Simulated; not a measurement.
# Gd2Ge2, r2SCAN +U: a self-consistent calculation at fixed positions

Program: an electronic-structure code (development build), plane waves with its own PAW datasets. The cell is a known structure type with other elements put in, at an estimated volume. It was generated, and needn't be a real material.

## Input

Lengths are in Å, energies in eV and positions fractional. Keys for the starting density, mixing and convergence are left out.

```yaml
crystal:
  lattice:
    - [4.387333, 0.0, 0.0]
    - [2.1936665, -5.46940495, 0.0]
    - [0.0, 0.0, -8.03507289]
  atoms:
    - { symbol: Gd, position: [0.1413, 0.7174, 0.75], spin: 7.0 }
    - { symbol: Gd, position: [0.8587, 0.2826, 0.25], spin: -7.0 }
    - { symbol: Ge, position: [0.422, 0.156, 0.75], spin: 0.0 }
    - { symbol: Ge, position: [0.578, 0.844, 0.25], spin: 0.0 }
kpoints:
  mp_grid: { grid: [5, 4, 3], shift: [0.5, 0.0, 0.0] }
magnetization:
  spin_polarized: true
scf:
  occupations: { method: cold, width: 0.0294 }
hamiltonian:
  pseudopotentials: { kind: paw }
  xc: r2scan
  hubbard:
    projectors: all-electron-ortho-atomic
    sites: [{ species: Gd, l: f, u_eff: 6.52 }]
basis:
  ecutwfc: 500
```

## Result

- Free energy: -27295.3231 eV per cell, -6823.8308 eV per atom (its zero depends on the PAW datasets)
- Energy extrapolated to zero smearing: -27295.3233 eV per cell
- Valence electrons: 64
- k-points at the start of the run: 22
- Spin: collinear
- Total spin moment of the cell: about 0.0 μB

Electrons near each atom are the smooth valence density's integral over a sphere (radii in Å: Gd 1.40, Ge 1.40). The spheres may overlap, only waves up to 11 Å⁻¹ are summed, and the values aren't ionic charges. The spin moments are the program's own, from other spheres that don't overlap.

| Atom | Electrons | Spin moment, μB |
|---|---|---|
| Gd 1 | 15.44 | 7.24 |
| Gd 2 | 15.44 | -7.24 |
| Ge 3 | 12.60 | 0.08 |
| Ge 4 | 12.60 | -0.08 |

Long-wave Fourier components of the smooth valence density, as its integral over the cell times exp(-iG·r), in electrons:

| h k l | d, Å | Re | Im |
|---|---|---|---|
| 0 1 0 | 5.469 | 7.95 | 0.00 |
| 0 1 1 | 4.521 | -6.69 | 0.00 |
| 0 1 -1 | 4.521 | 6.69 | 0.00 |
| 1 0 0 | 4.072 | -3.92 | 0.00 |
| 1 1 0 | 4.072 | -3.92 | 0.00 |
| 0 0 2 | 4.018 | -47.8 | 0.00 |
| 1 0 1 | 3.632 | 28.4 | 0.00 |
| 1 0 -1 | 3.632 | -28.4 | 0.00 |
| 1 1 1 | 3.632 | -28.4 | 0.00 |
| 1 1 -1 | 3.632 | 28.4 | 0.00 |
| 0 1 2 | 3.238 | -6.76 | 0.00 |
| 0 1 -2 | 3.238 | -6.76 | 0.00 |
| 1 0 2 | 2.860 | 3.93 | 0.00 |
| 1 0 -2 | 2.860 | 3.93 | 0.00 |

This state isn't known to be the ground state.
